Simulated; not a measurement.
# VN, PBE +U: a self-consistent calculation at fixed positions

Program: an electronic-structure code (development build), plane waves with its own PAW datasets. The cell is a known structure type with other elements put in, at an estimated volume. It was generated, and needn't be a real material.

## Input

Lengths are in Å, energies in eV and positions fractional. Keys for the starting density, mixing and convergence are left out.

```yaml
crystal:
  lattice:
    - [0.0, 2.16872732, 2.16872732]
    - [2.16872732, 0.0, 2.16872732]
    - [2.16872732, 2.16872732, 0.0]
  atoms:
    - { symbol: V, position: [0.0, 0.0, 0.0], spin: 2.0 }
    - { symbol: "N", position: [0.5, 0.5, 0.5] }
kpoints:
  mp_grid: { grid: [7, 7, 7], shift: [0.0, 0.0, 0.0] }
magnetization:
  spin_polarized: true
scf:
  occupations: { method: fermi_dirac }
hamiltonian:
  pseudopotentials: { kind: paw }
  xc: pbe
  hubbard:
    projectors: all-electron-ortho-atomic
    sites: [{ species: V, l: d, u_eff: 4.85 }]
basis:
  ecutwfc: 420
```

## Result

- Free energy: -3294.3885 eV per cell, -1647.1943 eV per atom (its zero depends on the PAW datasets)
- Energy extrapolated to zero smearing: -3294.3881 eV per cell
- Valence electrons: 18
- k-points at the start of the run: 172 (the crystal's symmetry wasn't imposed)
- Spin: collinear
- Total spin moment of the cell: about 2.0 μB

Electrons near each atom are the smooth valence density's integral over a sphere (radii in Å: V 1.40, N 1.02). The spheres may overlap, only waves up to 11 Å⁻¹ are summed, and the values aren't ionic charges. The spin moments are the program's own, from other spheres that don't overlap.

| Atom | Electrons | Spin moment, μB |
|---|---|---|
| V 1 | 12.35 | 1.67 |
| N 2 | 4.99 | -0.05 |

Eigenvalues of the Hubbard occupation matrices (spin up; spin down):

- V 1 3d: 0.14 0.30 0.30 0.99 0.99; 0.07 0.07 0.09 0.22 0.22

Long-wave Fourier components of the smooth valence density, as its integral over the cell times exp(-iG·r), in electrons:

| h k l | d, Å | Re | Im |
|---|---|---|---|
| 0 0 1 | 2.504 | 4.30 | 0.00 |
| 0 1 0 | 2.504 | 4.23 | 0.00 |
| 1 0 0 | 2.504 | 4.23 | 0.00 |
| 1 1 1 | 2.504 | 4.23 | 0.00 |
| 0 1 1 | 2.169 | 8.65 | 0.00 |
| 1 0 1 | 2.169 | 8.65 | 0.00 |
| 1 1 0 | 2.169 | 8.65 | 0.00 |
| 0 1 -1 | 1.534 | 5.11 | 0.00 |
| 1 0 -1 | 1.534 | 5.11 | 0.00 |
| 1 1 2 | 1.534 | 5.11 | 0.00 |
| 1 2 1 | 1.534 | 4.89 | 0.00 |
| 1 -1 0 | 1.534 | 4.89 | 0.00 |
| 2 1 1 | 1.534 | 4.89 | 0.00 |
| 0 1 2 | 1.308 | 2.24 | 0.00 |

This state isn't known to be the ground state.
